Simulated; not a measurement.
# ReAgS4, PBE: a self-consistent calculation at fixed positions

Program: an electronic-structure code (development build), plane waves with its own PAW datasets. The cell is a crystal's, with a point defect. It was generated, and needn't be a real material.

## Input

Lengths are in Å, energies in eV and positions fractional. Keys for the starting density, mixing and convergence are left out.

```yaml
crystal:
  lattice:
    - [5.23184, 3.002549, 0.135985]
    - [-1.733511, 2.984475, 0.034825]
    - [3.554462, 0.107555, 5.327416]
  atoms:
    - { symbol: Re, position: [0.001869, 0.986334, 0.993781] }
    - { symbol: Ag, position: [0.507303, 0.503741, 0.992885] }
    - { symbol: S, position: [0.041974, 0.620957, 0.248705] }
    - { symbol: S, position: [0.535634, 0.118752, 0.253961] }
    - { symbol: S, position: [0.462924, 0.892182, 0.751927] }
    - { symbol: S, position: [0.950949, 0.377788, 0.755549] }
kpoints:
  mp_grid: { grid: [4, 6, 4], shift: [0.5, 0.0, 0.5] }
magnetization:
  spin_polarized: false
scf:
  occupations: { method: fermi_dirac }
  lower_state_search: "off"
hamiltonian:
  pseudopotentials: { kind: paw }
  xc: pbe
basis:
  ecutwfc: 420
```

## Result

- Free energy: -22065.8112 eV per cell, -3677.6352 eV per atom (its zero depends on the PAW datasets)
- Energy extrapolated to zero smearing: -22065.7310 eV per cell
- Valence electrons: 58
- k-points at the start of the run: 48
- Spin: not polarised

Electrons near each atom are the smooth valence density's integral over a sphere (radii in Å: Re 1.40, Ag 1.40, S 1.32). The spheres may overlap, only waves up to 11 Å⁻¹ are summed, and the values aren't ionic charges.

| Atom | Electrons |
|---|---|
| Re 1 | 13.74 |
| Ag 2 | 18.56 |
| S 3 | 5.40 |
| S 4 | 5.35 |
| S 5 | 5.40 |
| S 6 | 5.50 |

Long-wave Fourier components of the smooth valence density, as its integral over the cell times exp(-iG·r), in electrons:

| h k l | d, Å | Re | Im |
|---|---|---|---|
| 1 0 1 | 5.335 | -4.53 | 0.30 |
| 0 0 1 | 5.272 | 28.4 | 1.18 |
| 1 0 0 | 5.137 | -4.44 | 0.75 |
| 0 1 0 | 3.299 | -4.18 | 0.93 |
| 0 1 -1 | 3.261 | -4.68 | 1.19 |
| 1 0 2 | 3.096 | -4.38 | -0.14 |
| 2 0 1 | 3.014 | 15.7 | -0.53 |
| 1 -1 1 | 3.002 | 15.9 | -0.27 |
| 1 1 0 | 2.987 | 15.0 | -0.23 |
| 1 0 -1 | 2.980 | -3.97 | 0.74 |
| 2 0 2 | 2.667 | 11.2 | 0.41 |
| 1 1 1 | 2.643 | 25.0 | 0.41 |
| 0 0 2 | 2.636 | 10.3 | 1.83 |
| 1 -1 2 | 2.614 | 25.0 | 0.60 |

This state isn't known to be the ground state.
